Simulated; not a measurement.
# O, r2SCAN: a self-consistent calculation at fixed positions

Program: an electronic-structure code (development build), plane waves with its own PAW datasets. The system is an isolated atom, molecule or cluster in a periodic box.

## Input

Lengths are in Å, energies in eV and positions fractional. Keys for the starting density, mixing and convergence are left out.

```yaml
crystal:
  lattice:
    - [9.876021, 0.0, 0.0]
    - [0.0, 9.068749, 0.0]
    - [0.0, 0.0, 11.349306]
  atoms:
    - { symbol: O, position: [0.944566, 0.164264, 0.179468] }
kpoints:
  mp_grid: { grid: [1, 1, 1], shift: [0.0, 0.0, 0.0] }
magnetization:
  spin_polarized: false
scf:
  occupations: { method: fermi_dirac }
  lower_state_search: "off"
hamiltonian:
  pseudopotentials: { kind: paw }
  xc: r2scan
basis:
  ecutwfc: 500
```

## Result

- Free energy: -560.6442 eV per cell, -560.6442 eV per atom (its zero depends on the PAW datasets)
- Energy extrapolated to zero smearing: -560.4532 eV per cell
- Valence electrons: 6
- k-points at the start of the run: 1
- Spin: not polarised

Electrons near each atom are the smooth valence density's integral over a sphere (radii in Å: O 0.95). The spheres may overlap, only waves up to 11 Å⁻¹ are summed, and the values aren't ionic charges.

| Atom | Electrons |
|---|---|
| O 1 | 5.02 |

Long-wave Fourier components of the smooth valence density, as its integral over the cell times exp(-iG·r), in electrons:

| h k l | d, Å | Re | Im |
|---|---|---|---|
| 0 0 1 | 11.349 | 2.50 | -5.28 |
| 1 0 0 | 9.876 | 5.44 | 1.98 |
| 0 1 0 | 9.069 | 2.95 | -4.94 |
| 1 0 1 | 7.450 | 4.01 | -3.96 |
| 1 0 -1 | 7.450 | 0.53 | 5.61 |
| 0 1 1 | 7.085 | -3.11 | -4.66 |
| 0 1 -1 | 7.085 | 5.57 | 0.53 |
| 1 1 0 | 6.680 | 4.30 | -3.51 |
| 1 -1 0 | 6.680 | 1.05 | 5.45 |
| 1 1 1 | 5.757 | -1.29 | -5.25 |
| 1 1 -1 | 5.757 | 4.88 | 2.32 |
| 1 -1 1 | 5.757 | 5.24 | 1.35 |
| 1 -1 -1 | 5.757 | -4.36 | 3.20 |
| 0 0 2 | 5.675 | -3.41 | -4.18 |

This state isn't known to be the ground state.
